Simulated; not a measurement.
# Ga2Au2Li3, PBE: a self-consistent calculation at fixed positions

Program: an electronic-structure code (development build), plane waves with its own PAW datasets. The cell is a crystal's, with a point defect. It was generated, and needn't be a real material.

## Input

Lengths are in Å, energies in eV and positions fractional. Keys for the starting density, mixing and convergence are left out.

```yaml
crystal:
  lattice:
    - [-3.099119, 6.376116, 3.089427]
    - [3.125387, -0.00784, 3.131376]
    - [3.16331, 3.243035, -0.045764]
  atoms:
    - { symbol: Ga, position: [0.99784, 0.993667, 0.005306] }
    - { symbol: Ga, position: [0.496944, 0.505047, 0.009403] }
    - { symbol: Au, position: [0.384953, 0.117656, 0.732997] }
    - { symbol: Au, position: [0.873667, 0.616553, 0.747035] }
    - { symbol: Li, position: [0.257054, 0.758691, 0.491032] }
    - { symbol: Li, position: [0.119039, 0.39199, 0.235719] }
    - { symbol: Li, position: [0.617231, 0.874792, 0.255117] }
kpoints:
  mp_grid: { grid: [3, 5, 5], shift: [0.5, 0.5, 0.0] }
magnetization:
  spin_polarized: false
scf:
  occupations: { method: gaussian, width: 0.0193 }
  lower_state_search: "off"
hamiltonian:
  pseudopotentials: { kind: paw }
  xc: pbe
basis:
  ecutwfc: 420
```

## Result

- Free energy: -34481.5049 eV per cell, -4925.9293 eV per atom (its zero depends on the PAW datasets)
- Energy extrapolated to zero smearing: -34481.5046 eV per cell
- Valence electrons: 73
- k-points at the start of the run: 38
- Spin: not polarised

Electrons near each atom are the smooth valence density's integral over a sphere (radii in Å: Ga 1.40, Au 1.40, Li 1.40). The spheres may overlap, only waves up to 11 Å⁻¹ are summed, and the values aren't ionic charges.

| Atom | Electrons |
|---|---|
| Ga 1 | 11.90 |
| Ga 2 | 11.97 |
| Au 3 | 17.84 |
| Au 4 | 17.78 |
| Li 5 | 2.86 |
| Li 6 | 2.68 |
| Li 7 | 2.65 |

Long-wave Fourier components of the smooth valence density, as its integral over the cell times exp(-iG·r), in electrons:

| h k l | d, Å | Re | Im |
|---|---|---|---|
| 1 0 0 | 7.240 | -1.00 | -1.84 |
| 1 0 1 | 3.905 | 0.31 | 2.35 |
| 0 1 0 | 3.806 | -0.11 | 2.91 |
| 0 1 1 | 3.794 | -0.88 | -0.41 |
| 0 0 1 | 3.710 | 16.3 | 22.2 |
| 1 -1 0 | 3.651 | 15.3 | -22.8 |
| 1 1 1 | 3.639 | 20.0 | -23.4 |
| 2 0 0 | 3.620 | 19.6 | 23.7 |
| 2 0 1 | 3.217 | -7.82 | -0.97 |
| 1 1 0 | 3.143 | -7.56 | -0.33 |
| 1 -1 -1 | 3.137 | -7.30 | 4.12 |
| 1 0 -1 | 2.913 | 1.75 | 2.45 |
| 2 -1 0 | 2.897 | 1.13 | 2.06 |
| 2 1 1 | 2.891 | 0.61 | 2.98 |

This state isn't known to be the ground state.
